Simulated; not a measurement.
# F6CrCs2, PBE: a self-consistent calculation at fixed positions

Program: an electronic-structure code (development build), plane waves with its own PAW datasets. The cell is a known structure type with other elements put in, at an estimated volume. It was generated, and needn't be a real material.

## Input

Lengths are in Å, energies in eV and positions fractional. Keys for the starting density, mixing and convergence are left out.

```yaml
crystal:
  lattice:
    - [0.0, 4.48762, 4.48762]
    - [4.48762, 0.0, 4.48762]
    - [4.48762, 4.48762, 0.0]
  atoms:
    - { symbol: F, position: [0.79, 0.21, 0.21] }
    - { symbol: F, position: [0.21, 0.79, 0.21] }
    - { symbol: F, position: [0.21, 0.79, 0.79] }
    - { symbol: F, position: [0.79, 0.21, 0.79] }
    - { symbol: F, position: [0.21, 0.21, 0.79] }
    - { symbol: F, position: [0.79, 0.79, 0.21] }
    - { symbol: Cr, position: [0.0, 0.0, 0.0] }
    - { symbol: Cs, position: [0.25, 0.25, 0.25] }
    - { symbol: Cs, position: [0.75, 0.75, 0.75] }
kpoints:
  mp_grid: { grid: [4, 4, 4], shift: [0.0, 0.0, 0.0] }
magnetization:
  spin_polarized: true
  magnetic_field: 2.05
scf:
  occupations: { method: fermi_dirac }
hamiltonian:
  pseudopotentials: { kind: paw }
  xc: pbe
basis:
  ecutwfc: 420
```

## Result

- Free energy: -19577.7658 eV per cell, -2175.3073 eV per atom (its zero depends on the PAW datasets)
- Energy extrapolated to zero smearing: -19577.6714 eV per cell
- Valence electrons: 74
- k-points at the start of the run: 8
- Spin: collinear
- Total spin moment of the cell: about 2.0 μB

Electrons near each atom are the smooth valence density's integral over a sphere (radii in Å: F 0.96, Cr 1.40, Cs 1.40). The spheres may overlap, only waves up to 11 Å⁻¹ are summed, and the values aren't ionic charges. The spin moments are the program's own, from other spheres that don't overlap.

| Atom | Electrons | Spin moment, μB |
|---|---|---|
| F 1 | 6.68 | 0.00 |
| F 2 | 6.68 | 0.00 |
| F 3 | 6.68 | 0.00 |
| F 4 | 6.68 | 0.00 |
| F 5 | 6.68 | 0.00 |
| F 6 | 6.68 | 0.00 |
| Cr 7 | 14.53 | 1.66 |
| Cs 8 | 6.69 | 0.00 |
| Cs 9 | 6.69 | 0.00 |

Long-wave Fourier components of the smooth valence density, as its integral over the cell times exp(-iG·r), in electrons:

| h k l | d, Å | Re | Im |
|---|---|---|---|
| 0 0 1 | 5.182 | 21.3 | 0.00 |
| 0 1 0 | 5.182 | 21.3 | 0.00 |
| 1 0 0 | 5.182 | 21.3 | 0.00 |
| 1 1 1 | 5.182 | 21.3 | 0.00 |
| 0 1 1 | 4.488 | 14.8 | 0.00 |
| 1 0 1 | 4.488 | 14.8 | 0.00 |
| 1 1 0 | 4.488 | 14.8 | 0.00 |
| 1 2 1 | 3.173 | 7.63 | 0.00 |
| 2 1 1 | 3.173 | 7.63 | 0.00 |
| 0 1 -1 | 3.173 | 7.63 | 0.00 |
| 1 0 -1 | 3.173 | 7.63 | 0.00 |
| 1 1 2 | 3.173 | 7.63 | 0.00 |
| 1 -1 0 | 3.173 | 7.63 | 0.00 |
| 0 1 2 | 2.706 | 6.56 | 0.00 |

This state isn't known to be the ground state.
